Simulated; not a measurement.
# CsBr, PBE: a self-consistent calculation at fixed positions

Program: an electronic-structure code (development build), plane waves with its own PAW datasets. The cell is strained, with displaced atoms. It was generated, and needn't be a real material.

## Input

Lengths are in Å, energies in eV and positions fractional. Keys for the starting density, mixing and convergence are left out.

```yaml
crystal:
  lattice:
    - [4.275171, 0.034582, -0.015545]
    - [0.034582, 4.288901, -0.040749]
    - [-0.015545, -0.040749, 4.310955]
  atoms:
    - { symbol: Cs, position: [0.019539, 0.034296, 0.078079] }
    - { symbol: Br, position: [0.523252, 0.590518, 0.551496] }
kpoints:
  mp_grid: { grid: [4, 4, 4], shift: [0.0, 0.5, 0.0] }
magnetization:
  spin_polarized: false
scf:
  occupations: { method: fermi_dirac }
  lower_state_search: "off"
hamiltonian:
  pseudopotentials: { kind: paw }
  xc: pbe
basis:
  ecutwfc: 420
```

## Result

- Free energy: -8457.4358 eV per cell, -4228.7179 eV per atom (its zero depends on the PAW datasets)
- Energy extrapolated to zero smearing: -8457.4358 eV per cell
- Valence electrons: 16
- k-points at the start of the run: 32
- Spin: not polarised

Electrons near each atom are the smooth valence density's integral over a sphere (radii in Å: Cs 1.40, Br 1.40). The spheres may overlap, only waves up to 11 Å⁻¹ are summed, and the values aren't ionic charges.

| Atom | Electrons |
|---|---|
| Cs 1 | 6.69 |
| Br 2 | 6.10 |

Long-wave Fourier components of the smooth valence density, as its integral over the cell times exp(-iG·r), in electrons:

| h k l | d, Å | Re | Im |
|---|---|---|---|
| 0 0 1 | 4.310 | -0.02 | -0.88 |
| 0 1 0 | 4.288 | 0.96 | 1.46 |
| 1 0 0 | 4.275 | 0.34 | 0.07 |
| 0 1 -1 | 3.069 | 5.95 | 0.11 |
| 1 1 0 | 3.052 | 5.18 | -2.99 |
| 1 0 -1 | 3.046 | 5.81 | 1.63 |
| 1 0 1 | 3.025 | 5.11 | -3.08 |
| 0 1 1 | 3.012 | 4.12 | -4.23 |
| 1 -1 0 | 3.003 | 5.62 | 1.47 |
| 1 1 -1 | 2.513 | 0.19 | 1.00 |
| 1 -1 1 | 2.474 | -0.07 | -0.89 |
| 1 1 1 | 2.469 | 0.34 | 0.17 |
| 1 -1 -1 | 2.455 | 0.22 | -0.19 |
| 0 0 2 | 2.155 | 1.40 | -1.46 |

This state isn't known to be the ground state.
